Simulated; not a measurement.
# Pd2LaPbAl2, PBE: a self-consistent calculation at fixed positions

Program: an electronic-structure code (development build), plane waves with its own PAW datasets. The cell is a crystal's, with a point defect. It was generated, and needn't be a real material.

## Input

Lengths are in Å, energies in eV and positions fractional. Keys for the starting density, mixing and convergence are left out.

```yaml
crystal:
  lattice:
    - [5.738565, 0.05826, 0.161694]
    - [-2.818827, 4.828336, -0.032331]
    - [0.124076, 0.042988, 4.514125]
  atoms:
    - { symbol: Pd, position: [0.415159, 0.691134, 0.003939] }
    - { symbol: Pd, position: [0.679479, 0.358447, 0.996937] }
    - { symbol: La, position: [0.946761, 0.977005, 0.942559] }
    - { symbol: Pb, position: [0.557869, 0.026365, 0.413121] }
    - { symbol: Al, position: [0.595913, 0.537901, 0.467291] }
    - { symbol: Al, position: [0.082293, 0.59464, 0.549213] }
kpoints:
  mp_grid: { grid: [4, 4, 4], shift: [0.5, 0.5, 0.0] }
magnetization:
  spin_polarized: false
scf:
  occupations: { method: fermi_dirac, width: 0.0503 }
  lower_state_search: "off"
hamiltonian:
  pseudopotentials: { kind: paw }
  xc: pbe
basis:
  ecutwfc: 420
```

## Result

- Free energy: -33178.5714 eV per cell, -5529.7619 eV per atom (its zero depends on the PAW datasets)
- Energy extrapolated to zero smearing: -33178.5659 eV per cell
- Valence electrons: 67
- k-points at the start of the run: 32
- Spin: not polarised

Electrons near each atom are the smooth valence density's integral over a sphere (radii in Å: Pd 1.40, La 1.40, Pb 1.40, Al 1.40). The spheres may overlap, only waves up to 11 Å⁻¹ are summed, and the values aren't ionic charges.

| Atom | Electrons |
|---|---|
| Pd 1 | 17.49 |
| Pd 2 | 17.49 |
| La 3 | 8.32 |
| Pb 4 | 12.45 |
| Al 5 | 2.23 |
| Al 6 | 2.05 |

Long-wave Fourier components of the smooth valence density, as its integral over the cell times exp(-iG·r), in electrons:

| h k l | d, Å | Re | Im |
|---|---|---|---|
| 1 0 0 | 4.979 | -22.8 | 12.5 |
| 1 -1 0 | 4.894 | -12.6 | 4.01 |
| 0 1 0 | 4.856 | -0.30 | 2.97 |
| 0 0 1 | 4.508 | 24.1 | -2.91 |
| 1 0 1 | 3.442 | -4.60 | 10.3 |
| 1 -1 1 | 3.380 | 4.97 | 6.39 |
| 0 1 1 | 3.335 | -14.5 | 0.51 |
| 0 1 -1 | 3.274 | -13.3 | 5.77 |
| 1 -1 -1 | 3.255 | 2.62 | -4.49 |
| 1 0 -1 | 3.250 | -6.32 | -2.13 |
| 2 -1 0 | 2.866 | 27.0 | -10.1 |
| 1 1 0 | 2.843 | 16.6 | -4.23 |
| 1 -2 0 | 2.795 | 17.8 | 0.98 |
| 2 0 0 | 2.490 | 5.19 | -1.46 |

This state isn't known to be the ground state.
